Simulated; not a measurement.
# O8Hg2S2, r2SCAN: a self-consistent calculation at fixed positions

Program: an electronic-structure code (development build), plane waves with its own PAW datasets. The cell is a known structure type with other elements put in, at an estimated volume. It was generated, and needn't be a real material.

## Input

Lengths are in Å, energies in eV and positions fractional. Keys for the starting density, mixing and convergence are left out.

```yaml
crystal:
  lattice:
    - [6.643816, 0.0, 0.0]
    - [0.0, 4.866861, 0.0]
    - [0.0, 0.0, 4.924306]
  atoms:
    - { symbol: O, position: [0.0, 0.667, 0.4164] }
    - { symbol: O, position: [0.5, 0.333, 0.9164] }
    - { symbol: Hg, position: [0.0, 0.85409, 0.0] }
    - { symbol: Hg, position: [0.5, 0.14591, 0.5] }
    - { symbol: O, position: [0.0, 0.2996, 0.8072] }
    - { symbol: O, position: [0.5, 0.7004, 0.3072] }
    - { symbol: S, position: [0.0, 0.34047, 0.4806] }
    - { symbol: S, position: [0.5, 0.65953, 0.9806] }
    - { symbol: O, position: [0.6924, 0.8096, 0.8338] }
    - { symbol: O, position: [0.8076, 0.1904, 0.3338] }
    - { symbol: O, position: [0.3076, 0.8096, 0.8338] }
    - { symbol: O, position: [0.1924, 0.1904, 0.3338] }
kpoints:
  mp_grid: { grid: [3, 4, 4], shift: [0.5, 0.0, 0.5] }
magnetization:
  spin_polarized: false
scf:
  occupations: { method: fermi_dirac }
  lower_state_search: "off"
hamiltonian:
  pseudopotentials: { kind: paw }
  xc: r2scan
basis:
  ecutwfc: 500
```

## Result

- Free energy: -34005.4311 eV per cell, -2833.7859 eV per atom (its zero depends on the PAW datasets)
- Energy extrapolated to zero smearing: -34005.4311 eV per cell
- Valence electrons: 100
- k-points at the start of the run: 12
- Spin: not polarised

Electrons near each atom are the smooth valence density's integral over a sphere (radii in Å: O 0.95, Hg 1.40, S 1.32). The spheres may overlap, only waves up to 11 Å⁻¹ are summed, and the values aren't ionic charges.

| Atom | Electrons |
|---|---|
| O 1 | 5.72 |
| O 2 | 5.72 |
| Hg 3 | 18.40 |
| Hg 4 | 18.40 |
| O 5 | 5.71 |
| O 6 | 5.71 |
| S 7 | 7.57 |
| S 8 | 7.57 |
| O 9 | 5.72 |
| O 10 | 5.72 |
| O 11 | 5.72 |
| O 12 | 5.72 |

Long-wave Fourier components of the smooth valence density, as its integral over the cell times exp(-iG·r), in electrons:

| h k l | d, Å | Re | Im |
|---|---|---|---|
| 0 1 0 | 4.867 | 14.7 | 0.00 |
| 1 0 1 | 3.956 | 14.5 | -2.57 |
| 1 0 -1 | 3.956 | 14.5 | 2.57 |
| 1 1 0 | 3.926 | 0.00 | 10.6 |
| 1 -1 0 | 3.926 | 0.00 | -10.6 |
| 0 1 1 | 3.462 | -3.25 | 24.9 |
| 0 1 -1 | 3.462 | 3.25 | 24.9 |
| 2 0 0 | 3.322 | 36.6 | 0.00 |
| 1 1 1 | 3.070 | 19.6 | -2.10 |
| 1 1 -1 | 3.070 | 19.6 | 2.10 |
| 1 -1 1 | 3.070 | 19.6 | -2.10 |
| 1 -1 -1 | 3.070 | 19.6 | 2.10 |
| 2 1 0 | 2.744 | 0.85 | 0.00 |
| 2 -1 0 | 2.744 | 0.85 | 0.00 |

This state isn't known to be the ground state.
